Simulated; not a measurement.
# Zr4Pd2, a composed functional: a self-consistent calculation at fixed positions

Program: an electronic-structure code (development build), plane waves with its own PAW datasets. The cell is strained, with displaced atoms. It was generated, and needn't be a real material.

## Input

Lengths are in Å, energies in eV and positions fractional. Keys for the starting density, mixing and convergence are left out.

```yaml
crystal:
  lattice:
    - [-1.635215, 1.687249, 5.428297]
    - [3.326232, -0.056223, 0.03403]
    - [-0.112446, 6.638095, -0.00047]
  atoms:
    - { symbol: Zr, position: [0.718241, 0.325348, 0.27611] }
    - { symbol: Zr, position: [0.707402, 0.400291, 0.788325] }
    - { symbol: Zr, position: [0.320127, 0.665434, 0.172788] }
    - { symbol: Zr, position: [0.282939, 0.626725, 0.715958] }
    - { symbol: Pd, position: [0.997736, 0.041089, 0.977933] }
    - { symbol: Pd, position: [0.01372, 0.008375, 0.493211] }
kpoints:
  mp_grid: { grid: [4, 6, 3], shift: [0.0, 0.0, 0.5] }
magnetization:
  spin_polarized: false
scf:
  occupations: { method: fermi_dirac, width: 0.0242 }
  lower_state_search: "off"
hamiltonian:
  pseudopotentials: { kind: paw }
  xc: { exchange: r2scan, correlation: pbesol }
basis:
  ecutwfc: 500
```

## Result

- Free energy: -30797.1842 eV per cell, -5132.8640 eV per atom (its zero depends on the PAW datasets)
- Energy extrapolated to zero smearing: -30797.1807 eV per cell
- Valence electrons: 84
- k-points at the start of the run: 38
- Spin: not polarised

Electrons near each atom are the smooth valence density's integral over a sphere (radii in Å: Zr 1.40, Pd 1.40). The spheres may overlap, only waves up to 11 Å⁻¹ are summed, and the values aren't ionic charges.

| Atom | Electrons |
|---|---|
| Zr 1 | 10.04 |
| Zr 2 | 10.06 |
| Zr 3 | 10.01 |
| Zr 4 | 10.11 |
| Pd 5 | 17.68 |
| Pd 6 | 17.48 |

Long-wave Fourier components of the smooth valence density, as the integral over the cell of the density times exp(-iG·r), in electrons:

| h k l | d, Å | Re | Im |
|---|---|---|---|
| 0 0 1 | 6.346 | 3.17 | 2.32 |
| 1 0 0 | 5.445 | 20.8 | -0.54 |
| 1 0 1 | 4.899 | -0.19 | 2.72 |
| 1 0 -1 | 3.641 | -2.75 | -1.81 |
| 0 1 0 | 3.198 | 8.51 | -3.16 |
| 1 0 2 | 3.174 | 17.3 | 2.68 |
| 0 0 2 | 3.173 | 3.17 | 1.54 |
| 1 -1 0 | 3.161 | 9.87 | 3.50 |
| 1 -1 1 | 2.977 | -0.35 | 7.30 |
| 0 1 1 | 2.913 | -2.68 | -3.12 |
| 2 0 1 | 2.817 | 1.27 | 3.02 |
| 0 1 -1 | 2.801 | -0.65 | 1.25 |
| 2 0 0 | 2.722 | 4.13 | -0.11 |
| 1 -1 -1 | 2.702 | -1.70 | 0.73 |

This state isn't known to be the ground state.
